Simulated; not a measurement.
# ZrS, r2SCAN: a self-consistent calculation at fixed positions

Program: an electronic-structure code (development build), plane waves with its own PAW datasets. The cell is a known structure type with other elements put in, at an estimated volume. It was generated, and needn't be a real material.

## Input

Lengths are in Å, energies in eV and positions fractional. Keys for the starting density, mixing and convergence are left out.

```yaml
crystal:
  lattice:
    - [0.0, 2.570484, 2.570484]
    - [2.570484, 0.0, 2.570484]
    - [2.570484, 2.570484, 0.0]
  atoms:
    - { symbol: Zr, position: [0.0, 0.0, 0.0] }
    - { symbol: S, position: [0.5, 0.5, 0.5] }
kpoints:
  mp_grid: { grid: [6, 6, 6], shift: [0.0, 0.0, 0.0] }
magnetization:
  spin_polarized: false
scf:
  occupations: { method: fermi_dirac, width: 0.0227 }
  lower_state_search: "off"
hamiltonian:
  pseudopotentials: { kind: paw }
  xc: r2scan
basis:
  ecutwfc: 500
```

## Result

- Free energy: -5103.8865 eV per cell, -2551.9433 eV per atom (its zero depends on the PAW datasets)
- Energy extrapolated to zero smearing: -5103.8831 eV per cell
- Valence electrons: 18
- k-points at the start of the run: 16
- Spin: not polarised

Electrons near each atom are the smooth valence density's integral over a sphere (radii in Å: Zr 1.40, S 1.32). The spheres may overlap, only waves up to 11 Å⁻¹ are summed, and the values aren't ionic charges.

| Atom | Electrons |
|---|---|
| Zr 1 | 10.22 |
| S 2 | 5.79 |

Long-wave Fourier components of the smooth valence density, as its integral over the cell times exp(-iG·r), in electrons:

| h k l | d, Å | Re | Im |
|---|---|---|---|
| 0 0 1 | 2.968 | 3.24 | 0.00 |
| 0 1 0 | 2.968 | 3.24 | 0.00 |
| 1 0 0 | 2.968 | 3.24 | 0.00 |
| 1 1 1 | 2.968 | 3.24 | 0.00 |
| 0 1 1 | 2.571 | 6.76 | 0.00 |
| 1 0 1 | 2.571 | 6.76 | 0.00 |
| 1 1 0 | 2.571 | 6.76 | 0.00 |
| 0 1 -1 | 1.818 | 3.01 | 0.00 |
| 1 0 -1 | 1.818 | 3.01 | 0.00 |
| 1 1 2 | 1.818 | 3.01 | 0.00 |
| 1 2 1 | 1.818 | 3.01 | 0.00 |
| 1 -1 0 | 1.818 | 3.01 | 0.00 |
| 2 1 1 | 1.818 | 3.01 | 0.00 |
| 0 1 2 | 1.550 | 1.60 | 0.00 |

This state isn't known to be the ground state.
